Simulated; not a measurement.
# K2Br10Rh4As8, PBE: a self-consistent calculation at fixed positions

Program: an electronic-structure code (development build), plane waves with its own PAW datasets. The cell is a stack of two films. It was generated, and needn't be a real material.

## Input

Lengths are in Å, energies in eV and positions fractional. Keys for the starting density, mixing and convergence are left out.

```yaml
crystal:
  lattice:
    - [5.723947, -0.000819, -0.02191]
    - [-0.177395, -9.001061, -0.01361]
    - [-0.052574, 0.021921, 13.812682]
  atoms:
    - { symbol: K, position: [0.963445, 0.437373, 0.291032] }
    - { symbol: K, position: [0.971227, 0.943112, 0.177101] }
    - { symbol: Br, position: [0.849213, 0.605545, 0.041895] }
    - { symbol: Br, position: [0.853209, 0.105111, 0.422605] }
    - { symbol: Br, position: [0.460464, 0.949148, 0.554278] }
    - { symbol: Br, position: [0.555359, 0.670515, 0.183387] }
    - { symbol: Br, position: [0.208824, 0.83431, 0.627855] }
    - { symbol: Br, position: [0.471553, 0.461209, 0.584229] }
    - { symbol: Br, position: [0.208148, 0.332273, 0.517347] }
    - { symbol: Br, position: [0.560336, 0.168666, 0.280778] }
    - { symbol: Br, position: [0.261093, 0.23133, 0.150309] }
    - { symbol: Br, position: [0.274129, 0.72552, 0.316233] }
    - { symbol: Rh, position: [0.108546, 0.577326, 0.944347] }
    - { symbol: Rh, position: [0.606824, 0.823635, 0.80838] }
    - { symbol: Rh, position: [0.113267, 0.073412, 0.944817] }
    - { symbol: Rh, position: [0.606364, 0.32317, 0.803862] }
    - { symbol: As, position: [0.719772, 0.96694, 0.945223] }
    - { symbol: As, position: [0.220716, 0.429587, 0.805154] }
    - { symbol: As, position: [0.511034, 0.067135, 0.724871] }
    - { symbol: As, position: [0.013353, 0.823411, 0.743673] }
    - { symbol: As, position: [0.4997, 0.172915, 0.945361] }
    - { symbol: As, position: [0.008445, 0.220643, 0.80641] }
    - { symbol: As, position: [0.721141, 0.572503, 0.883237] }
    - { symbol: As, position: [0.224208, 0.822032, 0.866517] }
kpoints:
  mp_grid: { grid: [3, 2, 2], shift: [0.5, 0.5, 0.0] }
magnetization:
  spin_polarized: false
scf:
  occupations: { method: methfessel_paxton, width: 0.0276 }
  lower_state_search: "off"
hamiltonian:
  pseudopotentials: { kind: paw }
  xc: pbe
basis:
  ecutwfc: 420
```

## Result

- Free energy: -95361.9776 eV per cell, -3973.4157 eV per atom (its zero depends on the PAW datasets)
- Energy extrapolated to zero smearing: -95361.9768 eV per cell
- Valence electrons: 276
- k-points at the start of the run: 6
- Spin: not polarised

Electrons near each atom are the smooth valence density's integral over a sphere (radii in Å: K 1.40, Br 1.40, Rh 1.40, As 1.40). The spheres may overlap, only waves up to 11 Å⁻¹ are summed, and the values aren't ionic charges.

| Atom | Electrons |
|---|---|
| K 1 | 7.82 |
| K 2 | 7.82 |
| Br 3 | 6.82 |
| Br 4 | 5.99 |
| Br 5 | 6.46 |
| Br 6 | 6.07 |
| Br 7 | 7.04 |
| Br 8 | 6.27 |
| Br 9 | 6.27 |
| Br 10 | 6.00 |
| Br 11 | 6.04 |
| Br 12 | 6.07 |
| Rh 13 | 16.80 |
| Rh 14 | 16.48 |
| Rh 15 | 16.35 |
| Rh 16 | 16.34 |
| As 17 | 14.30 |
| As 18 | 14.28 |
| As 19 | 13.85 |
| As 20 | 14.97 |
| As 21 | 14.26 |
| As 22 | 14.21 |
| As 23 | 14.17 |
| As 24 | 14.58 |

Long-wave Fourier components of the smooth valence density, as the integral over the cell of the density times exp(-iG·r), in electrons:

| h k l | d, Å | Re | Im |
|---|---|---|---|
| 0 0 1 | 13.812 | 79.5 | 95.5 |
| 0 1 0 | 9.001 | 23.2 | -3.38 |
| 0 1 -1 | 7.552 | 6.84 | -6.90 |
| 0 1 1 | 7.530 | 1.84 | 17.9 |
| 0 0 2 | 6.906 | -31.6 | 77.3 |
| 1 0 0 | 5.723 | 0.67 | -9.65 |
| 0 1 -2 | 5.488 | -3.77 | 3.37 |
| 0 1 2 | 5.471 | 8.23 | -7.98 |
| 1 0 -1 | 5.301 | 8.18 | 19.8 |
| 1 0 1 | 5.273 | 16.6 | -5.11 |
| 1 -1 0 | 4.873 | -9.39 | -7.42 |
| 1 1 0 | 4.787 | -11.6 | 20.0 |
| 0 0 3 | 4.604 | -33.7 | 30.2 |
| 1 -1 -1 | 4.602 | -0.54 | -5.86 |

This state isn't known to be the ground state.
